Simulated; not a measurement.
# Ag4Cd8Ga4S16, a composed functional: a self-consistent calculation at fixed positions

Program: an electronic-structure code (development build), plane waves with its own PAW datasets. The cell is a slab in vacuum. It was generated, and needn't be a real material.

## Input

Lengths are in Å, energies in eV and positions fractional. Keys for the starting density, mixing and convergence are left out.

```yaml
crystal:
  lattice:
    - [10.836476, 0.0, 0.0]
    - [0.212886, 6.311861, 0.0]
    - [0.0, 0.0, 26.62588469]
  atoms:
    - { symbol: Ag, position: [0.935873, 0.526087, 0.33413932] }
    - { symbol: Ag, position: [0.502983, 0.486858, 0.5248871] }
    - { symbol: Ag, position: [0.34768, 0.01163, 0.37107496] }
    - { symbol: Ag, position: [0.938272, 0.984687, 0.56493268] }
    - { symbol: Cd, position: [0.835829, 0.543197, 0.48768103] }
    - { symbol: Cd, position: [0.450373, 0.520573, 0.67009696] }
    - { symbol: Cd, position: [0.017669, 0.059507, 0.41992324] }
    - { symbol: Cd, position: [0.560023, 0.024967, 0.59987785] }
    - { symbol: Cd, position: [0.577294, 0.534734, 0.39106481] }
    - { symbol: Cd, position: [0.141749, 0.529168, 0.57658107] }
    - { symbol: Cd, position: [0.725877, 0.010691, 0.32655081] }
    - { symbol: Cd, position: [0.29304, 0.034699, 0.50835107] }
    - { symbol: Ga, position: [0.234302, 0.521824, 0.44001536] }
    - { symbol: Ga, position: [0.784126, 0.527509, 0.63398634] }
    - { symbol: Ga, position: [0.643665, 0.02929, 0.46215766] }
    - { symbol: Ga, position: [0.245379, 0.05601, 0.64901716] }
    - { symbol: S, position: [0.993249, 0.372595, 0.42813841] }
    - { symbol: S, position: [0.584872, 0.381244, 0.60511898] }
    - { symbol: S, position: [0.840949, 0.917725, 0.48680453] }
    - { symbol: S, position: [0.438874, 0.923356, 0.68076178] }
    - { symbol: S, position: [0.725379, 0.384987, 0.31923822] }
    - { symbol: S, position: [0.282066, 0.425024, 0.51234162] }
    - { symbol: S, position: [0.566693, 0.91141, 0.39952775] }
    - { symbol: S, position: [0.147688, 0.909753, 0.58942032] }
    - { symbol: S, position: [0.654029, 0.327246, 0.46872829] }
    - { symbol: S, position: [0.237059, 0.382438, 0.64625315] }
    - { symbol: S, position: [0.200009, 0.860757, 0.44214036] }
    - { symbol: S, position: [0.791743, 0.906204, 0.62361871] }
    - { symbol: S, position: [0.338482, 0.400859, 0.37781443] }
    - { symbol: S, position: [0.894565, 0.405839, 0.56086251] }
    - { symbol: S, position: [0.961922, 0.901633, 0.33274255] }
    - { symbol: S, position: [0.508051, 0.919959, 0.52705946] }
kpoints:
  mp_grid: { grid: [2, 3, 1], shift: [0.5, 0.0, 0.0] }
magnetization:
  spin_polarized: false
scf:
  occupations: { method: fermi_dirac, width: 0.0449 }
  lower_state_search: "off"
hamiltonian:
  pseudopotentials: { kind: paw }
  xc: { exchange: rpw86, correlation: lda }
efield:
  axis: 3
  dipole_correction: true
basis:
  ecutwfc: 420
```

## Result

- Free energy: -127935.8765 eV per cell, -3997.9961 eV per atom (its zero depends on the PAW datasets)
- Energy extrapolated to zero smearing: -127935.8605 eV per cell
- Valence electrons: 384
- k-points at the start of the run: 3
- Spin: not polarised

Electrons near each atom are the smooth valence density's integral over a sphere (radii in Å: Ag 1.40, Cd 1.40, Ga 1.40, S 1.32). The spheres may overlap, only waves up to 11 Å⁻¹ are summed, and the values aren't ionic charges.

| Atom | Electrons |
|---|---|
| Ag 1 | 17.99 |
| Ag 2 | 18.20 |
| Ag 3 | 17.96 |
| Ag 4 | 18.27 |
| Cd 5 | 19.06 |
| Cd 6 | 18.72 |
| Cd 7 | 19.24 |
| Cd 8 | 19.15 |
| Cd 9 | 18.74 |
| Cd 10 | 18.94 |
| Cd 11 | 18.69 |
| Cd 12 | 18.89 |
| Ga 13 | 12.63 |
| Ga 14 | 11.84 |
| Ga 15 | 13.10 |
| Ga 16 | 12.43 |
| S 17 | 5.77 |
| S 18 | 5.58 |
| S 19 | 5.54 |
| S 20 | 5.28 |
| S 21 | 5.32 |
| S 22 | 5.72 |
| S 23 | 5.69 |
| S 24 | 5.58 |
| S 25 | 5.90 |
| S 26 | 5.63 |
| S 27 | 5.65 |
| S 28 | 5.36 |
| S 29 | 5.43 |
| S 30 | 5.49 |
| S 31 | 5.26 |
| S 32 | 5.70 |

Long-wave Fourier components of the smooth valence density, as the integral over the cell of the density times exp(-iG·r), in electrons:

| h k l | d, Å | Re | Im |
|---|---|---|---|
| 0 0 1 | 26.626 | -299 | -9.13 |
| 0 0 2 | 13.313 | 112 | 5.65 |
| 1 0 0 | 10.830 | -21.9 | 9.85 |
| 1 0 1 | 10.032 | 41.5 | -24.9 |
| 1 0 -1 | 10.032 | -15.8 | 20.4 |
| 0 0 3 | 8.875 | 35.4 | 7.63 |
| 1 0 2 | 8.401 | -16.6 | 6.18 |
| 1 0 -2 | 8.401 | 27.4 | -27.4 |
| 1 0 3 | 6.865 | -27.4 | 22.7 |
| 1 0 -3 | 6.865 | -3.90 | 0.00 |
| 0 0 4 | 6.657 | -64.9 | -16.0 |
| 0 1 0 | 6.312 | 2.53 | -5.07 |
| 0 1 1 | 6.142 | -5.15 | -6.88 |
| 0 1 -1 | 6.142 | -1.02 | 17.0 |

This state isn't known to be the ground state.
